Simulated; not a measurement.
# Hg3In2, a composed functional: a self-consistent calculation at fixed positions

Program: an electronic-structure code (development build), plane waves with its own PAW datasets. The cell is a crystal's, with a point defect. It was generated, and needn't be a real material.

## Input

Lengths are in Å, energies in eV and positions fractional. Keys for the starting density, mixing and convergence are left out.

```yaml
crystal:
  lattice:
    - [-3.606254, 6.785393, 3.671953]
    - [3.27327, -0.007421, 3.35381]
    - [3.347234, 3.303879, -0.081385]
  atoms:
    - { symbol: Hg, position: [0.121527, 0.386368, 0.252694] }
    - { symbol: Hg, position: [0.626441, 0.881044, 0.260767] }
    - { symbol: In, position: [0.992002, 0.993227, 0.000842] }
    - { symbol: In, position: [0.50429, 0.503022, 0.987509] }
    - { symbol: Hg, position: [0.683218, 0.253569, 0.559813] }
kpoints:
  mp_grid: { grid: [3, 5, 5], shift: [0.0, 0.0, 0.5] }
magnetization:
  spin_polarized: false
scf:
  occupations: { method: fermi_dirac, width: 0.0349 }
  lower_state_search: "off"
hamiltonian:
  pseudopotentials: { kind: paw }
  xc: { exchange: r2scan, correlation: pbesol }
basis:
  ecutwfc: 500
```

## Result

- Free energy: -52766.4311 eV per cell, -10553.2862 eV per atom (its zero depends on the PAW datasets)
- Energy extrapolated to zero smearing: -52766.4242 eV per cell
- Valence electrons: 86
- k-points at the start of the run: 38
- Spin: not polarised

Electrons near each atom are the smooth valence density's integral over a sphere (radii in Å: Hg 1.40, In 1.40). The spheres may overlap, only waves up to 11 Å⁻¹ are summed, and the values aren't ionic charges.

| Atom | Electrons |
|---|---|
| Hg 1 | 18.56 |
| Hg 2 | 18.75 |
| In 3 | 11.33 |
| In 4 | 11.39 |
| Hg 5 | 18.68 |

Long-wave Fourier components of the smooth valence density, as its integral over the cell times exp(-iG·r), in electrons:

| h k l | d, Å | Re | Im |
|---|---|---|---|
| 1 0 0 | 8.175 | -7.20 | 18.3 |
| 2 0 0 | 4.087 | 8.81 | -41.5 |
| 0 1 0 | 4.068 | -0.72 | -14.3 |
| 1 0 1 | 4.028 | 1.50 | -16.1 |
| 0 1 1 | 3.994 | 5.64 | 13.6 |
| 0 0 1 | 3.953 | 3.06 | -23.9 |
| 1 -1 0 | 3.846 | 2.84 | 23.2 |
| 1 1 1 | 3.832 | 5.87 | 30.2 |
| 1 1 0 | 3.467 | 1.87 | 7.12 |
| 1 -1 -1 | 3.386 | -1.34 | 6.57 |
| 2 0 1 | 3.349 | 1.43 | 7.84 |
| 1 0 -1 | 3.222 | 9.67 | -8.13 |
| 2 1 1 | 3.109 | 4.76 | -9.83 |
| 2 -1 0 | 3.090 | 8.80 | -6.78 |

This state isn't known to be the ground state.
